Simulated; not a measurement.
# Ba2LaNbO6, r2SCAN: a self-consistent calculation at fixed positions

Program: an electronic-structure code (development build), plane waves with its own PAW datasets. The cell matches entry 7036923 of the Crystallography Open Database, at 0.993 times its volume per atom.

## Input

Lengths are in Å, energies in eV and positions fractional. Keys for the starting density, mixing and convergence are left out.

```yaml
crystal:
  lattice:
    - [1.741905, 3.02207, 4.904923]
    - [1.741905, -3.02207, 4.904923]
    - [3.48397, 0.0, -4.904923]
  atoms:
    - { symbol: Ba, position: [0.2524, 0.2524, 0.7546] }
    - { symbol: Ba, position: [0.7476, 0.7476, 0.2454] }
    - { symbol: La, position: [0.0, 0.0, 0.0] }
    - { symbol: Nb, position: [0.5, 0.5, 0.5] }
    - { symbol: O, position: [0.281, 0.281, 0.356] }
    - { symbol: O, position: [0.719, 0.719, 0.644] }
    - { symbol: O, position: [0.274, 0.758, 0.7323] }
    - { symbol: O, position: [0.242, 0.726, 0.2677] }
    - { symbol: O, position: [0.726, 0.242, 0.2677] }
    - { symbol: O, position: [0.758, 0.274, 0.7323] }
kpoints:
  mp_grid: { grid: [4, 4, 4], shift: [0.0, 0.0, 0.0] }
magnetization:
  spin_polarized: false
scf:
  occupations: { method: fermi_dirac }
  lower_state_search: "off"
hamiltonian:
  pseudopotentials: { kind: paw }
  xc: r2scan
basis:
  ecutwfc: 500
```

## Result

- Free energy: -26185.1862 eV per cell, -2618.5186 eV per atom (its zero depends on the PAW datasets)
- Energy extrapolated to zero smearing: -26185.1862 eV per cell
- Valence electrons: 80
- k-points at the start of the run: 24
- Spin: not polarised

Electrons near each atom are the smooth valence density's integral over a sphere (radii in Å: Ba 1.40, La 1.40, Nb 1.40, O 0.95). The spheres may overlap, only waves up to 11 Å⁻¹ are summed, and the values aren't ionic charges.

| Atom | Electrons |
|---|---|
| Ba 1 | 7.36 |
| Ba 2 | 7.36 |
| La 3 | 8.43 |
| Nb 4 | 12.37 |
| O 5 | 5.79 |
| O 6 | 5.79 |
| O 7 | 5.78 |
| O 8 | 5.78 |
| O 9 | 5.78 |
| O 10 | 5.78 |

Long-wave Fourier components of the smooth valence density, as its integral over the cell times exp(-iG·r), in electrons:

| h k l | d, Å | Re | Im |
|---|---|---|---|
| 0 1 0 | 4.930 | -5.86 | 0.00 |
| 1 0 0 | 4.930 | -5.86 | 0.00 |
| 0 0 1 | 4.925 | -11.4 | 0.00 |
| 1 1 -1 | 4.905 | -6.19 | 0.00 |
| 0 1 -1 | 4.264 | 13.9 | 0.00 |
| 1 0 -1 | 4.264 | 13.9 | 0.00 |
| 1 1 0 | 4.261 | 15.3 | 0.00 |
| 1 -1 0 | 3.022 | 8.58 | 0.00 |
| 0 1 1 | 3.018 | 11.7 | 0.00 |
| 1 0 1 | 3.018 | 11.7 | 0.00 |
| 1 2 -1 | 3.009 | 8.81 | 0.00 |
| 2 1 -1 | 3.009 | 8.81 | 0.00 |
| 1 1 -2 | 3.008 | 6.18 | 0.00 |
| 1 -1 1 | 2.576 | -5.58 | 0.00 |

This state isn't known to be the ground state.
